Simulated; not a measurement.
# Fe2In4S8, PBE: a self-consistent calculation at fixed positions

Program: an electronic-structure code (development build), plane waves with its own PAW datasets. The cell is strained, with displaced atoms. It was generated, and needn't be a real material.

## Input

Lengths are in Å, energies in eV and positions fractional. Keys for the starting density, mixing and convergence are left out.

```yaml
crystal:
  lattice:
    - [-0.068029, 5.261899, 5.158736]
    - [5.148248, 0.029648, 5.06106]
    - [5.311537, 5.327512, -0.133642]
  atoms:
    - { symbol: Fe, position: [0.983568, 0.000423, 0.012625] }
    - { symbol: Fe, position: [0.25776, 0.230011, 0.240442] }
    - { symbol: In, position: [0.632776, 0.643068, 0.605002] }
    - { symbol: In, position: [0.128006, 0.608863, 0.639399] }
    - { symbol: In, position: [0.627148, 0.609486, 0.140012] }
    - { symbol: In, position: [0.636787, 0.146146, 0.601143] }
    - { symbol: S, position: [0.39833, 0.372725, 0.361793] }
    - { symbol: S, position: [0.383397, 0.905931, 0.891157] }
    - { symbol: S, position: [0.398604, 0.375827, 0.836238] }
    - { symbol: S, position: [0.879515, 0.37339, 0.87901] }
    - { symbol: S, position: [0.874572, 0.377391, 0.388859] }
    - { symbol: S, position: [0.845892, 0.858634, 0.902306] }
    - { symbol: S, position: [0.369077, 0.867496, 0.365852] }
    - { symbol: S, position: [0.848489, 0.851322, 0.422533] }
kpoints:
  mp_grid: { grid: [3, 3, 3], shift: [0.5, 0.5, 0.5] }
magnetization:
  spin_polarized: false
scf:
  occupations: { method: fermi_dirac }
  lower_state_search: "off"
hamiltonian:
  pseudopotentials: { kind: paw }
  xc: pbe
basis:
  ecutwfc: 420
```

## Result

- Free energy: -38570.3081 eV per cell, -2755.0220 eV per atom (its zero depends on the PAW datasets)
- Energy extrapolated to zero smearing: -38570.0346 eV per cell
- Valence electrons: 132
- k-points at the start of the run: 14
- Spin: not polarised

Electrons near each atom are the smooth valence density's integral over a sphere (radii in Å: Fe 1.40, In 1.40, S 1.32). The spheres may overlap, only waves up to 11 Å⁻¹ are summed, and the values aren't ionic charges.

| Atom | Electrons |
|---|---|
| Fe 1 | 15.45 |
| Fe 2 | 15.54 |
| In 3 | 11.66 |
| In 4 | 11.52 |
| In 5 | 11.65 |
| In 6 | 11.65 |
| S 7 | 5.41 |
| S 8 | 5.29 |
| S 9 | 5.42 |
| S 10 | 5.42 |
| S 11 | 5.45 |
| S 12 | 5.39 |
| S 13 | 5.47 |
| S 14 | 5.55 |

Long-wave Fourier components of the smooth valence density, as its integral over the cell times exp(-iG·r), in electrons:

| h k l | d, Å | Re | Im |
|---|---|---|---|
| 0 0 1 | 6.189 | -2.90 | -1.64 |
| 1 0 0 | 6.089 | -3.17 | 5.61 |
| 1 1 1 | 5.981 | -5.71 | -2.73 |
| 0 1 0 | 5.937 | -1.26 | -0.44 |
| 1 0 1 | 5.279 | 2.66 | 0.24 |
| 0 1 1 | 5.259 | 2.72 | -3.74 |
| 1 1 0 | 5.173 | -1.83 | -0.16 |
| 1 0 -1 | 3.772 | 25.1 | -4.35 |
| 1 1 2 | 3.760 | 24.8 | 0.00 |
| 0 1 -1 | 3.706 | 25.5 | 2.08 |
| 1 -1 0 | 3.693 | 24.8 | -1.84 |
| 2 1 1 | 3.683 | 25.3 | 4.47 |
| 1 2 1 | 3.609 | 24.3 | 5.54 |
| 0 1 2 | 3.225 | 24.1 | 22.3 |

This state isn't known to be the ground state.
